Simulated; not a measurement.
# As4Ni4Y4, r2SCAN: a self-consistent calculation at fixed positions

Program: an electronic-structure code (development build), plane waves with its own PAW datasets. The cell is disordered. It was generated, and needn't be a real material.

## Input

Lengths are in Å, energies in eV and positions fractional. Keys for the starting density, mixing and convergence are left out.

```yaml
crystal:
  lattice:
    - [4.784819, 0.017937, 0.933933]
    - [-1.288651, 5.812434, -0.187026]
    - [-1.245028, -1.204882, 7.870906]
  atoms:
    - { symbol: As, position: [0.748503, 0.573234, 0.396952] }
    - { symbol: As, position: [0.715535, 0.124583, 0.353891] }
    - { symbol: As, position: [0.202364, 0.621999, 0.270865] }
    - { symbol: As, position: [0.329506, 0.832764, 0.535819] }
    - { symbol: Ni, position: [0.911216, 0.434088, 0.620626] }
    - { symbol: Ni, position: [0.784545, 0.281529, 0.050911] }
    - { symbol: Ni, position: [0.352878, 0.349985, 0.519976] }
    - { symbol: Ni, position: [0.362579, 0.307321, 0.842352] }
    - { symbol: "Y", position: [0.806136, 0.006729, 0.728386] }
    - { symbol: "Y", position: [0.228723, 0.7438, 0.862918] }
    - { symbol: "Y", position: [0.712153, 0.74886, 0.108805] }
    - { symbol: "Y", position: [0.245467, 0.160236, 0.184882] }
kpoints:
  mp_grid: { grid: [4, 3, 3], shift: [0.0, 0.5, 0.5] }
magnetization:
  spin_polarized: false
scf:
  occupations: { method: fermi_dirac }
  lower_state_search: "off"
hamiltonian:
  pseudopotentials: { kind: paw }
  xc: r2scan
basis:
  ecutwfc: 500
```

## Result

- Free energy: -58278.0417 eV per cell, -4856.5035 eV per atom (its zero depends on the PAW datasets)
- Energy extrapolated to zero smearing: -58277.9087 eV per cell
- Valence electrons: 176
- k-points at the start of the run: 19
- Spin: not polarised

Electrons near each atom are the smooth valence density's integral over a sphere (radii in Å: As 1.40, Ni 1.38, Y 1.40). The spheres may overlap, only waves up to 11 Å⁻¹ are summed, and the values aren't ionic charges.

| Atom | Electrons |
|---|---|
| As 1 | 14.39 |
| As 2 | 14.28 |
| As 3 | 14.41 |
| As 4 | 14.25 |
| Ni 5 | 17.65 |
| Ni 6 | 17.49 |
| Ni 7 | 17.59 |
| Ni 8 | 17.36 |
| Y 9 | 8.92 |
| Y 10 | 9.03 |
| Y 11 | 9.11 |
| Y 12 | 9.02 |

Long-wave Fourier components of the smooth valence density, as the integral over the cell of the density times exp(-iG·r), in electrons:

| h k l | d, Å | Re | Im |
|---|---|---|---|
| 0 0 1 | 7.976 | -22.6 | -5.43 |
| 0 1 0 | 5.761 | -26.6 | -25.1 |
| 0 1 -1 | 5.013 | 3.58 | -6.75 |
| 1 0 0 | 4.761 | -6.05 | 0.33 |
| 0 1 1 | 4.390 | 22.1 | -9.42 |
| 1 -1 0 | 4.125 | -19.5 | -1.94 |
| 1 0 1 | 4.096 | 17.7 | 6.23 |
| 1 0 -1 | 4.081 | -11.4 | 6.59 |
| 0 0 2 | 3.988 | 10.0 | -0.46 |
| 1 -1 1 | 3.829 | 8.71 | 9.48 |
| 1 -1 -1 | 3.519 | 3.40 | -6.23 |
| 0 1 -2 | 3.516 | -5.79 | -11.1 |
| 1 1 0 | 3.339 | 2.87 | 10.2 |
| 1 1 -1 | 3.169 | 12.4 | 10.6 |

This state isn't known to be the ground state. Spin polarisation was switched off, and a magnetic state may lie much lower.
